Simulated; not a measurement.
# Ag2Dy2, PBE: a self-consistent calculation at fixed positions

Program: an electronic-structure code (development build), plane waves with its own PAW datasets. The cell matches entry 1509295 of the Crystallography Open Database, at 0.974 times its volume per atom.

## Input

Lengths are in Å, energies in eV and positions fractional. Keys for the starting density, mixing and convergence are left out.

```yaml
crystal:
  lattice:
    - [3.59157758, 3.59157758, 0.0]
    - [3.59157758, -3.59157758, 0.0]
    - [0.0, 0.0, 3.59157758]
  atoms:
    - { symbol: Ag, position: [0.0, 0.0, 0.0] }
    - { symbol: Ag, position: [0.5, 0.5, 0.0] }
    - { symbol: Dy, position: [0.0, 0.5, 0.5], spin: 5, spin_axis: [0.0, 0.0, 1.0] }
    - { symbol: Dy, position: [0.5, 0.0, 0.5], spin: -5, spin_axis: [0.0, 0.0, 1.0] }
kpoints:
  mp_grid: { grid: [4, 4, 5], shift: [0.0, 0.0, 0.5] }
magnetization:
  noncollinear: true
  spin_orbit: false
scf:
  occupations: { method: cold, width: 0.1559 }
hamiltonian:
  pseudopotentials: { kind: paw }
  xc: pbe
basis:
  ecutwfc: 420
```

## Result

- Free energy: -36392.9886 eV per cell, -9098.2471 eV per atom (its zero depends on the PAW datasets)
- Energy extrapolated to zero smearing: -36393.0048 eV per cell
- Valence electrons: 78
- k-points at the start of the run: 18
- Spin: spinor wavefunctions
- Total spin moment of the cell: about (0.0, 0.0, 0.0) μB

Electrons near each atom are the smooth valence density's integral over a sphere (radii in Å: Ag 1.40, Dy 1.40). The spheres may overlap, only waves up to 11 Å⁻¹ are summed, and the values aren't ionic charges. The spin moments are the program's own, under a smooth weight round each atom that overlaps its neighbours', so an atom can show some of a neighbour's spin and they needn't add up to the total.

| Atom | Electrons | Spin moment (x, y, z), μB |
|---|---|---|
| Ag 1 | 18.17 | 0.00, 0.00, 0.00 |
| Ag 2 | 18.17 | 0.00, 0.00, 0.00 |
| Dy 3 | 17.81 | 0.00, 0.00, 4.48 |
| Dy 4 | 17.81 | 0.00, 0.00, -4.48 |

Long-wave Fourier components of the smooth valence density, as its integral over the cell times exp(-iG·r), in electrons:

| h k l | d, Å | Re | Im |
|---|---|---|---|
| 0 0 1 | 3.592 | 0.18 | 0.00 |
| 1 1 0 | 3.592 | 0.15 | 0.00 |
| 1 -1 0 | 3.592 | 0.15 | 0.00 |
| 0 2 0 | 2.540 | 44.0 | 0.00 |
| 1 1 1 | 2.540 | 44.0 | 0.00 |
| 1 1 -1 | 2.540 | 44.0 | 0.00 |
| 1 -1 1 | 2.540 | 44.0 | 0.00 |
| 1 -1 -1 | 2.540 | 44.0 | 0.00 |
| 2 0 0 | 2.540 | 44.0 | 0.00 |
| 0 2 1 | 2.074 | -0.82 | 0.00 |
| 0 2 -1 | 2.074 | -0.82 | 0.00 |
| 2 0 1 | 2.074 | -0.82 | 0.00 |
| 2 0 -1 | 2.074 | -0.82 | 0.00 |
| 0 0 2 | 1.796 | 29.0 | 0.00 |

A later search on this cell and these settings reached a state 9.8 meV per atom lower, so the state above isn't the ground state. An open f shell has many self-consistent states, and a run often ends in a higher one.
